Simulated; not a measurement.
# Al4C3, BLYP: a self-consistent calculation at fixed positions

Program: an electronic-structure code (development build), plane waves with its own PAW datasets. The cell is disordered. It was generated, and needn't be a real material.

## Input

Lengths are in Å, energies in eV and positions fractional. Keys for the starting density, mixing and convergence are left out.

```yaml
crystal:
  lattice:
    - [5.542282, -1.032573, 0.508146]
    - [0.437995, 4.329994, 0.317042]
    - [0.104763, 0.905028, 3.750411]
  atoms:
    - { symbol: Al, position: [0.722274, 0.735365, 0.965911] }
    - { symbol: Al, position: [0.148891, 0.976926, 0.780941] }
    - { symbol: C, position: [0.913829, 0.487449, 0.442932] }
    - { symbol: C, position: [0.00774, 0.400599, 0.934344] }
    - { symbol: Al, position: [0.557844, 0.270679, 0.77136] }
    - { symbol: Al, position: [0.302734, 0.499148, 0.256752] }
    - { symbol: C, position: [0.471298, 0.921988, 0.422153] }
kpoints:
  mp_grid: { grid: [3, 4, 5], shift: [0.5, 0.0, 0.0] }
magnetization:
  spin_polarized: false
scf:
  occupations: { method: gaussian, width: 0.0128 }
  lower_state_search: "off"
hamiltonian:
  pseudopotentials: { kind: paw }
  xc: blyp
basis:
  ecutwfc: 420
```

## Result

- Free energy: -2907.8729 eV per cell, -415.4104 eV per atom (its zero depends on the PAW datasets)
- Energy extrapolated to zero smearing: -2907.8726 eV per cell
- Valence electrons: 24
- k-points at the start of the run: 31
- Spin: not polarised

Electrons near each atom are the smooth valence density's integral over a sphere (radii in Å: Al 1.40, C 1.06). The spheres may overlap, only waves up to 11 Å⁻¹ are summed, and the values aren't ionic charges.

| Atom | Electrons |
|---|---|
| Al 1 | 2.35 |
| Al 2 | 2.24 |
| C 3 | 3.51 |
| C 4 | 3.51 |
| Al 5 | 2.34 |
| Al 6 | 2.40 |
| C 7 | 3.47 |

Long-wave Fourier components of the smooth valence density, as its integral over the cell times exp(-iG·r), in electrons:

| h k l | d, Å | Re | Im |
|---|---|---|---|
| 1 0 0 | 5.616 | 1.35 | 0.24 |
| 0 1 0 | 4.132 | -3.09 | -0.41 |
| 0 0 1 | 3.656 | -1.29 | -0.10 |
| 1 -1 0 | 3.505 | -5.71 | 0.63 |
| 0 1 1 | 3.298 | 0.08 | -1.34 |
| 1 0 1 | 3.214 | 2.30 | 0.96 |
| 1 1 0 | 3.176 | -5.64 | -3.73 |
| 1 0 -1 | 2.934 | 2.16 | -1.64 |
| 1 1 1 | 2.853 | 0.97 | 2.09 |
| 1 -1 -1 | 2.835 | 2.12 | 0.40 |
| 2 0 0 | 2.808 | 4.72 | 2.04 |
| 2 -1 0 | 2.443 | -0.45 | -0.47 |
| 0 1 -1 | 2.392 | -1.86 | -0.87 |
| 2 0 1 | 2.342 | 0.47 | -2.48 |

This state isn't known to be the ground state.
